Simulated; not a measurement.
# W2Cd2, PBE: a self-consistent calculation at fixed positions

Program: an electronic-structure code (development build), plane waves with its own PAW datasets. The cell is a known structure type with other elements put in, at an estimated volume. It was generated, and needn't be a real material.

## Input

Lengths are in Å, energies in eV and positions fractional. Keys for the starting density, mixing and convergence are left out.

```yaml
crystal:
  lattice:
    - [5.093469, 0.0, 0.0]
    - [0.0, 6.16005, 0.0]
    - [0.030844, 0.0, 5.354586]
  atoms:
    - { symbol: W, position: [0.0, 0.182, 0.25] }
    - { symbol: W, position: [0.0, 0.818, 0.75] }
    - { symbol: Cd, position: [0.5, 0.68, 0.25] }
    - { symbol: Cd, position: [0.5, 0.32, 0.75] }
kpoints:
  mp_grid: { grid: [4, 3, 4], shift: [0.5, 0.5, 0.5] }
magnetization:
  spin_polarized: false
scf:
  occupations: { method: fermi_dirac }
  lower_state_search: "off"
hamiltonian:
  pseudopotentials: { kind: paw }
  xc: pbe
basis:
  ecutwfc: 420
```

## Result

- Free energy: -37263.7958 eV per cell, -9315.9490 eV per atom (its zero depends on the PAW datasets)
- Energy extrapolated to zero smearing: -37263.6296 eV per cell
- Valence electrons: 68
- k-points at the start of the run: 16
- Spin: not polarised

Electrons near each atom are the smooth valence density's integral over a sphere (radii in Å: W 1.40, Cd 1.40). The spheres may overlap, only waves up to 11 Å⁻¹ are summed, and the values aren't ionic charges.

| Atom | Electrons |
|---|---|
| W 1 | 11.67 |
| W 2 | 11.67 |
| Cd 3 | 18.45 |
| Cd 4 | 18.45 |

Long-wave Fourier components of the smooth valence density, as its integral over the cell times exp(-iG·r), in electrons:

| h k l | d, Å | Re | Im |
|---|---|---|---|
| 0 1 0 | 6.160 | -5.42 | 0.00 |
| 1 0 0 | 5.093 | -12.5 | 0.00 |
| 0 1 1 | 4.041 | 11.5 | 0.00 |
| 0 1 -1 | 4.041 | -11.5 | 0.00 |
| 1 1 0 | 3.925 | 21.0 | 0.00 |
| 1 -1 0 | 3.925 | 21.0 | 0.00 |
| 1 1 1 | 3.172 | -38.9 | 0.00 |
| 1 -1 1 | 3.172 | 38.9 | 0.00 |
| 1 1 -1 | 3.159 | 38.8 | 0.00 |
| 1 -1 -1 | 3.159 | -38.8 | 0.00 |
| 0 2 0 | 3.080 | -26.9 | 0.00 |
| 0 0 2 | 2.677 | -37.2 | 0.00 |
| 0 2 1 | 2.670 | -28.5 | 0.00 |
| 0 2 -1 | 2.670 | 28.5 | 0.00 |

This state isn't known to be the ground state.
